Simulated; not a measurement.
# Hg3Ge2S8K2, r2SCAN: a self-consistent calculation at fixed positions

Program: an electronic-structure code (development build), plane waves with its own PAW datasets. The cell is strained, with displaced atoms. It was generated, and needn't be a real material.

## Input

Lengths are in Å, energies in eV and positions fractional. Keys for the starting density, mixing and convergence are left out.

```yaml
crystal:
  lattice:
    - [4.663647, 4.149034, 0.013651]
    - [4.7095, -4.201655, -0.044743]
    - [0.794415, -0.071558, -9.639969]
  atoms:
    - { symbol: Hg, position: [0.63616, 0.363586, 0.498449] }
    - { symbol: Hg, position: [0.153163, 0.844037, 0.502796] }
    - { symbol: Hg, position: [0.479951, 0.521586, 0.004697] }
    - { symbol: Ge, position: [0.103251, 0.431175, 0.268663] }
    - { symbol: Ge, position: [0.579925, 0.893839, 0.733331] }
    - { symbol: S, position: [0.222117, 0.275599, 0.462215] }
    - { symbol: S, position: [0.724715, 0.783269, 0.536582] }
    - { symbol: S, position: [0.247388, 0.28351, 0.079243] }
    - { symbol: S, position: [0.726756, 0.75681, 0.928438] }
    - { symbol: S, position: [0.764995, 0.401575, 0.253121] }
    - { symbol: S, position: [0.593734, 0.232671, 0.740515] }
    - { symbol: S, position: [0.162225, 0.7686, 0.255563] }
    - { symbol: S, position: [0.229236, 0.837657, 0.742303] }
    - { symbol: K, position: [0.632286, 0.939564, 0.226457] }
    - { symbol: K, position: [0.062958, 0.35911, 0.77308] }
kpoints:
  mp_grid: { grid: [3, 3, 2], shift: [0.5, 0.0, 0.5] }
magnetization:
  spin_polarized: false
scf:
  occupations: { method: fermi_dirac }
  lower_state_search: "off"
hamiltonian:
  pseudopotentials: { kind: paw }
  xc: r2scan
basis:
  ecutwfc: 500
```

## Result

- Free energy: -60430.2923 eV per cell, -4028.6862 eV per atom (its zero depends on the PAW datasets)
- Energy extrapolated to zero smearing: -60430.2923 eV per cell
- Valence electrons: 154
- k-points at the start of the run: 9
- Spin: not polarised

Electrons near each atom are the smooth valence density's integral over a sphere (radii in Å: Hg 1.40, Ge 1.40, S 1.32, K 1.40). The spheres may overlap, only waves up to 11 Å⁻¹ are summed, and the values aren't ionic charges.

| Atom | Electrons |
|---|---|
| Hg 1 | 18.58 |
| Hg 2 | 18.62 |
| Hg 3 | 18.75 |
| Ge 4 | 13.55 |
| Ge 5 | 13.47 |
| S 6 | 5.39 |
| S 7 | 5.37 |
| S 8 | 5.49 |
| S 9 | 5.44 |
| S 10 | 5.45 |
| S 11 | 5.45 |
| S 12 | 5.39 |
| S 13 | 5.39 |
| K 14 | 7.83 |
| K 15 | 7.83 |

Long-wave Fourier components of the smooth valence density, as its integral over the cell times exp(-iG·r), in electrons:

| h k l | d, Å | Re | Im |
|---|---|---|---|
| 0 0 1 | 9.637 | -21.4 | -0.68 |
| 0 1 0 | 6.255 | -19.4 | 4.60 |
| 1 0 0 | 6.194 | -19.0 | -3.80 |
| 0 1 1 | 5.417 | -23.9 | 17.8 |
| 1 0 1 | 5.324 | -23.9 | -15.0 |
| 1 0 -1 | 5.104 | -7.12 | 14.3 |
| 0 1 -1 | 5.092 | -6.98 | -16.2 |
| 0 0 2 | 4.818 | 8.51 | -1.63 |
| 1 1 0 | 4.669 | 8.50 | 1.20 |
| 1 1 1 | 4.350 | -7.73 | -0.82 |
| 1 -1 0 | 4.175 | -2.80 | 0.03 |
| 1 1 -1 | 4.068 | -20.8 | -0.20 |
| 0 1 2 | 3.948 | -14.3 | -3.98 |
| 1 0 2 | 3.891 | -15.3 | 5.48 |

This state isn't known to be the ground state.
